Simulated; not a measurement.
# Rh8Sn4V4, r2SCAN: a self-consistent calculation at fixed positions

Program: an electronic-structure code (development build), plane waves with its own PAW datasets. The cell is a slab in vacuum. It was generated, and needn't be a real material.

## Input

Lengths are in Å, energies in eV and positions fractional. Keys for the starting density, mixing and convergence are left out.

```yaml
crystal:
  lattice:
    - [7.198181, 0.0, 0.0]
    - [0.109509, 5.805124, 0.0]
    - [0.0, 0.0, 21.5420036]
  atoms:
    - { symbol: Rh, position: [0.008183, 0.498622, 0.54035426] }
    - { symbol: Rh, position: [0.505286, 0.488942, 0.53080635] }
    - { symbol: Rh, position: [0.00744, 0.014264, 0.41060661] }
    - { symbol: Rh, position: [0.504911, 0.991723, 0.39457797] }
    - { symbol: Sn, position: [0.250412, 0.248352, 0.47806677] }
    - { symbol: Sn, position: [0.780105, 0.734695, 0.46304428] }
    - { symbol: Sn, position: [0.261048, 0.765822, 0.59980431] }
    - { symbol: Sn, position: [0.719915, 0.234808, 0.58536038] }
    - { symbol: V, position: [0.784081, 0.245896, 0.47207077] }
    - { symbol: V, position: [0.252839, 0.701816, 0.47453232] }
    - { symbol: V, position: [0.775565, 0.777806, 0.59296574] }
    - { symbol: V, position: [0.271419, 0.250524, 0.60542203] }
    - { symbol: Rh, position: [0.994232, 0.028832, 0.5483776] }
    - { symbol: Rh, position: [0.491721, 0.479621, 0.40227835] }
    - { symbol: Rh, position: [0.972168, 0.467815, 0.41089889] }
    - { symbol: Rh, position: [0.52667, 0.980479, 0.53928556] }
kpoints:
  mp_grid: { grid: [3, 3, 1], shift: [0.5, 0.0, 0.0] }
magnetization:
  spin_polarized: false
scf:
  occupations: { method: fermi_dirac }
  lower_state_search: "off"
hamiltonian:
  pseudopotentials: { kind: paw }
  xc: r2scan
efield:
  axis: 3
  dipole_correction: true
  amplitude: 0.274
basis:
  ecutwfc: 500
```

## Result

- Free energy: -87135.8361 eV per cell, -5445.9898 eV per atom (its zero depends on the PAW datasets)
- Energy extrapolated to zero smearing: -87135.5038 eV per cell
- Valence electrons: 244
- k-points at the start of the run: 5
- Spin: not polarised

Electrons near each atom are the smooth valence density's integral over a sphere (radii in Å: Rh 1.40, Sn 1.40, V 1.40). The spheres may overlap, only waves up to 11 Å⁻¹ are summed, and the values aren't ionic charges.

| Atom | Electrons |
|---|---|
| Rh 1 | 16.56 |
| Rh 2 | 16.60 |
| Rh 3 | 16.26 |
| Rh 4 | 15.92 |
| Sn 5 | 12.60 |
| Sn 6 | 12.63 |
| Sn 7 | 12.43 |
| Sn 8 | 12.96 |
| V 9 | 12.55 |
| V 10 | 12.17 |
| V 11 | 12.22 |
| V 12 | 11.89 |
| Rh 13 | 16.65 |
| Rh 14 | 16.06 |
| Rh 15 | 16.47 |
| Rh 16 | 16.67 |

Long-wave Fourier components of the smooth valence density, as its integral over the cell times exp(-iG·r), in electrons:

| h k l | d, Å | Re | Im |
|---|---|---|---|
| 0 0 1 | 21.542 | -217 | -0.70 |
| 0 0 2 | 10.771 | 148 | -0.46 |
| 1 0 0 | 7.197 | 1.67 | 3.81 |
| 0 0 3 | 7.181 | -62.1 | 4.36 |
| 1 0 1 | 6.826 | 0.24 | -3.03 |
| 1 0 -1 | 6.826 | -6.21 | -5.71 |
| 1 0 2 | 5.984 | 1.72 | 4.58 |
| 1 0 -2 | 5.984 | 9.78 | 6.05 |
| 0 1 0 | 5.805 | 0.21 | -8.18 |
| 0 1 1 | 5.605 | -0.29 | 11.1 |
| 0 1 -1 | 5.605 | 2.88 | 3.78 |
| 0 0 4 | 5.386 | -9.88 | -10.3 |
| 0 1 2 | 5.110 | -2.72 | -12.3 |
| 0 1 -2 | 5.110 | -7.30 | 1.39 |

This state isn't known to be the ground state.
